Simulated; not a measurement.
# Cu2La2Se2O2, a composed functional: a self-consistent calculation at fixed positions

Program: an electronic-structure code (development build), plane waves with its own PAW datasets. The cell matches entry 1532344 of the Crystallography Open Database, at 1.047 times its volume per atom.

## Input

Lengths are in Å, energies in eV and positions fractional. Keys for the starting density, mixing and convergence are left out.

```yaml
crystal:
  lattice:
    - [4.129302, 0.0, 0.0]
    - [0.0, 4.129302, 0.0]
    - [0.0, 0.0, 8.932004]
  atoms:
    - { symbol: Cu, position: [0.25, 0.75, 0.5] }
    - { symbol: Cu, position: [0.75, 0.25, 0.5] }
    - { symbol: La, position: [0.25, 0.25, 0.1398] }
    - { symbol: La, position: [0.75, 0.75, 0.8602] }
    - { symbol: Se, position: [0.25, 0.25, 0.6698] }
    - { symbol: Se, position: [0.75, 0.75, 0.3302] }
    - { symbol: O, position: [0.25, 0.75, 0.0] }
    - { symbol: O, position: [0.75, 0.25, 0.0] }
kpoints:
  mp_grid: { grid: [3, 3, 1], shift: [0, 0, 0] }
magnetization:
  spin_polarized: false
scf:
  occupations: { method: fermi_dirac }
hamiltonian:
  pseudopotentials: { kind: paw }
  xc: { exchange: pbesol, correlation: pbesol, exx: { coeff: 0.416 } }
basis:
  ecutwfc: 420
```

## Result

The hybrid ran on the mesh above. Its free energy and density were then corrected to a 4×4×2 mesh, by adding the change that a PBEsol run showed between the two meshes.

- Free energy: -37662.9813 eV per cell, -4707.8727 eV per atom (its zero depends on the PAW datasets)
- Valence electrons: 104
- k-points at the start of the run: 3
- Spin: not polarised

Electrons near each atom are the smooth valence density's integral over a sphere (radii in Å: Cu 1.40, La 1.40, Se 1.40, O 0.95). The spheres may overlap, only waves up to 11 Å⁻¹ are summed, and the values aren't ionic charges.

| Atom | Electrons |
|---|---|
| Cu 1 | 18.54 |
| Cu 2 | 18.54 |
| La 3 | 8.05 |
| La 4 | 8.05 |
| Se 5 | 15.25 |
| Se 6 | 15.25 |
| O 7 | 5.73 |
| O 8 | 5.73 |

Long-wave Fourier components of the smooth valence density, as its integral over the cell times exp(-iG·r), in electrons:

| h k l | d, Å | Re | Im |
|---|---|---|---|
| 0 0 1 | 8.932 | -27.5 | 0.00 |
| 0 0 2 | 4.466 | 27.8 | 0.00 |
| 0 1 1 | 3.748 | 13.4 | 0.00 |
| 0 1 -1 | 3.748 | -13.4 | 0.00 |
| 1 0 1 | 3.748 | 13.4 | 0.00 |
| 1 0 -1 | 3.748 | -13.4 | 0.00 |
| 0 1 2 | 3.032 | -26.5 | 0.00 |
| 0 1 -2 | 3.032 | 26.5 | 0.00 |
| 1 0 2 | 3.032 | -26.5 | 0.00 |
| 1 0 -2 | 3.032 | 26.5 | 0.00 |
| 0 0 3 | 2.977 | -5.32 | 0.00 |
| 1 1 0 | 2.920 | 9.05 | 0.00 |
| 1 -1 0 | 2.920 | -9.05 | 0.00 |
| 1 1 1 | 2.775 | -14.0 | 0.00 |

This state isn't known to be the ground state.
